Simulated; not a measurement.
# Lu4S8Mg2, PBE: a self-consistent calculation at fixed positions

Program: an electronic-structure code (development build), plane waves with its own PAW datasets. The cell is strained, with displaced atoms. It was generated, and needn't be a real material.

## Input

Lengths are in Å, energies in eV and positions fractional. Keys for the starting density, mixing and convergence are left out.

```yaml
crystal:
  lattice:
    - [0.071438, 5.634372, 5.57114]
    - [5.671486, 0.039369, 5.603209]
    - [5.652345, 5.6473, 0.05851]
  atoms:
    - { symbol: Lu, position: [0.616002, 0.629539, 0.636017] }
    - { symbol: Lu, position: [0.128456, 0.617668, 0.602811] }
    - { symbol: Lu, position: [0.621293, 0.616776, 0.131344] }
    - { symbol: Lu, position: [0.640876, 0.109111, 0.629393] }
    - { symbol: S, position: [0.374131, 0.382084, 0.402048] }
    - { symbol: S, position: [0.363028, 0.903165, 0.861966] }
    - { symbol: S, position: [0.358802, 0.385895, 0.888148] }
    - { symbol: S, position: [0.870959, 0.362203, 0.904453] }
    - { symbol: S, position: [0.874514, 0.380075, 0.393672] }
    - { symbol: S, position: [0.868668, 0.888144, 0.874749] }
    - { symbol: S, position: [0.396838, 0.868696, 0.367416] }
    - { symbol: S, position: [0.875567, 0.853061, 0.399443] }
    - { symbol: Mg, position: [0.015514, 0.979476, 0.999979] }
    - { symbol: Mg, position: [0.241021, 0.234327, 0.258929] }
kpoints:
  mp_grid: { grid: [3, 3, 3], shift: [0.0, 0.0, 0.5] }
magnetization:
  spin_polarized: false
scf:
  occupations: { method: fermi_dirac }
  lower_state_search: "off"
hamiltonian:
  pseudopotentials: { kind: paw }
  xc: pbe
basis:
  ecutwfc: 420
```

## Result

- Free energy: -70018.2388 eV per cell, -5001.3028 eV per atom (its zero depends on the PAW datasets)
- Energy extrapolated to zero smearing: -70018.2388 eV per cell
- Valence electrons: 168
- k-points at the start of the run: 14
- Spin: not polarised

Electrons near each atom are the smooth valence density's integral over a sphere (radii in Å: Lu 1.40, S 1.32, Mg 1.40). The spheres may overlap, only waves up to 11 Å⁻¹ are summed, and the values aren't ionic charges.

| Atom | Electrons |
|---|---|
| Lu 1 | 22.72 |
| Lu 2 | 22.82 |
| Lu 3 | 22.70 |
| Lu 4 | 22.74 |
| S 5 | 5.45 |
| S 6 | 5.42 |
| S 7 | 5.34 |
| S 8 | 5.35 |
| S 9 | 5.38 |
| S 10 | 5.37 |
| S 11 | 5.40 |
| S 12 | 5.45 |
| Mg 13 | 9.14 |
| Mg 14 | 9.04 |

Long-wave Fourier components of the smooth valence density, as its integral over the cell times exp(-iG·r), in electrons:

| h k l | d, Å | Re | Im |
|---|---|---|---|
| 1 1 1 | 6.533 | -20.5 | -25.8 |
| 0 1 0 | 6.473 | -21.7 | 24.4 |
| 0 0 1 | 6.442 | -25.1 | 22.3 |
| 1 0 0 | 6.423 | -22.3 | 21.9 |
| 0 1 1 | 5.625 | 1.75 | 1.01 |
| 1 0 1 | 5.621 | -3.93 | -0.80 |
| 1 1 0 | 5.557 | 0.80 | -0.94 |
| 1 1 2 | 3.995 | 14.9 | 8.72 |
| 1 2 1 | 3.986 | 14.9 | 8.64 |
| 2 1 1 | 3.961 | 15.4 | -3.39 |
| 1 -1 0 | 3.958 | 15.7 | 4.82 |
| 0 1 -1 | 3.943 | 15.6 | -5.85 |
| 1 0 -1 | 3.922 | 15.4 | 2.21 |
| 1 2 2 | 3.414 | 29.9 | -38.1 |

This state isn't known to be the ground state.
